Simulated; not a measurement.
# Sb4K2, a composed functional: a self-consistent calculation at fixed positions

Program: an electronic-structure code (development build), plane waves with its own PAW datasets. The cell is a known structure type with other elements put in, at an estimated volume. It was generated, and needn't be a real material.

## Input

Lengths are in Å, energies in eV and positions fractional. Keys for the starting density, mixing and convergence are left out.

```yaml
crystal:
  lattice:
    - [4.450975, 0.0, 0.0]
    - [0.0, 4.450975, 0.0]
    - [0.0, 0.0, 9.116198]
  atoms:
    - { symbol: Sb, position: [0.0, 0.5, 0.33] }
    - { symbol: Sb, position: [0.5, 0.0, 0.67] }
    - { symbol: Sb, position: [0.0, 0.0, 0.0] }
    - { symbol: Sb, position: [0.5, 0.5, 0.0] }
    - { symbol: K, position: [0.0, 0.5, 0.735] }
    - { symbol: K, position: [0.5, 0.0, 0.265] }
kpoints:
  mp_grid: { grid: [4, 4, 2], shift: [0.5, 0.5, 0.5] }
magnetization:
  spin_polarized: false
scf:
  occupations: { method: fermi_dirac }
  lower_state_search: "off"
hamiltonian:
  pseudopotentials: { kind: paw }
  xc: { exchange: pbe, correlation: lyp }
basis:
  ecutwfc: 420
```

## Result

- Free energy: -28998.1445 eV per cell, -4833.0241 eV per atom (its zero depends on the PAW datasets)
- Energy extrapolated to zero smearing: -28998.0343 eV per cell
- Valence electrons: 78
- k-points at the start of the run: 3
- Spin: not polarised

Electrons near each atom are the smooth valence density's integral over a sphere (radii in Å: Sb 1.40, K 1.40). The spheres may overlap, only waves up to 11 Å⁻¹ are summed, and the values aren't ionic charges.

| Atom | Electrons |
|---|---|
| Sb 1 | 13.00 |
| Sb 2 | 13.00 |
| Sb 3 | 13.05 |
| Sb 4 | 13.05 |
| K 5 | 8.00 |
| K 6 | 8.00 |

Long-wave Fourier components of the smooth valence density, as its integral over the cell times exp(-iG·r), in electrons:

| h k l | d, Å | Re | Im |
|---|---|---|---|
| 0 0 1 | 9.116 | 12.9 | 0.00 |
| 0 0 2 | 4.558 | -2.58 | 0.00 |
| 0 1 1 | 4.000 | 0.00 | 6.60 |
| 0 1 -1 | 4.000 | 0.00 | -6.60 |
| 1 0 1 | 4.000 | 0.00 | -6.60 |
| 1 0 -1 | 4.000 | 0.00 | 6.60 |
| 0 1 2 | 3.184 | 0.00 | -13.7 |
| 0 1 -2 | 3.184 | 0.00 | 13.7 |
| 1 0 2 | 3.184 | 0.00 | 13.7 |
| 1 0 -2 | 3.184 | 0.00 | -13.7 |
| 1 1 0 | 3.147 | -10.4 | 0.00 |
| 1 -1 0 | 3.147 | -10.4 | 0.00 |
| 0 0 3 | 3.039 | 38.5 | 0.00 |
| 1 1 1 | 2.975 | 26.9 | 0.00 |

This state isn't known to be the ground state.
